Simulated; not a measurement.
# Tl, r2SCAN: a self-consistent calculation at fixed positions

Program: an electronic-structure code (development build), plane waves with its own PAW datasets. The system is an isolated atom, molecule or cluster in a periodic box.

## Input

Lengths are in Å, energies in eV and positions fractional. Keys for the starting density, mixing and convergence are left out.

```yaml
crystal:
  lattice:
    - [8.454245, 0.0, 0.0]
    - [0.0, 8.454245, 0.0]
    - [0.0, 0.0, 8.454245]
  atoms:
    - { symbol: Tl, position: [0.5, 0.5, 0.5], spin: 1.0 }
kpoints:
  mp_grid: { grid: [1, 1, 1], shift: [0.0, 0.0, 0.0] }
magnetization:
  spin_polarized: true
scf:
  occupations: { method: fermi_dirac }
hamiltonian:
  pseudopotentials: { kind: paw }
  xc: r2scan
basis:
  ecutwfc: 500
```

## Result

- Free energy: -11456.4811 eV per cell, -11456.4811 eV per atom (its zero depends on the PAW datasets)
- Energy extrapolated to zero smearing: -11456.4565 eV per cell
- Valence electrons: 13
- k-points at the start of the run: 1 (the crystal's symmetry wasn't imposed)
- Spin: collinear
- Total spin moment of the cell: about 1.0 μB

Electrons near each atom are the smooth valence density's integral over a sphere (radii in Å: Tl 1.40). The spheres may overlap, only waves up to 11 Å⁻¹ are summed, and the values aren't ionic charges. The spin moments are the program's own, from other spheres that don't overlap.

| Atom | Electrons | Spin moment, μB |
|---|---|---|
| Tl 1 | 11.15 | 0.98 |

Long-wave Fourier components of the smooth valence density, as its integral over the cell times exp(-iG·r), in electrons:

| h k l | d, Å | Re | Im |
|---|---|---|---|
| 0 0 1 | 8.454 | -11.8 | 0.00 |
| 0 1 0 | 8.454 | -11.8 | 0.00 |
| 1 0 0 | 8.454 | -11.8 | 0.00 |
| 0 1 1 | 5.978 | 10.6 | 0.00 |
| 0 1 -1 | 5.978 | 11.0 | 0.00 |
| 1 0 1 | 5.978 | 11.0 | 0.00 |
| 1 0 -1 | 5.978 | 10.6 | 0.00 |
| 1 1 0 | 5.978 | 11.0 | 0.00 |
| 1 -1 0 | 5.978 | 10.6 | 0.00 |
| 1 1 1 | 4.881 | -10.1 | 0.00 |
| 1 1 -1 | 4.881 | -10.1 | 0.00 |
| 1 -1 1 | 4.881 | -10.1 | 0.00 |
| 1 -1 -1 | 4.881 | -9.52 | 0.00 |
| 0 0 2 | 4.227 | 9.16 | 0.00 |

This state isn't known to be the ground state.
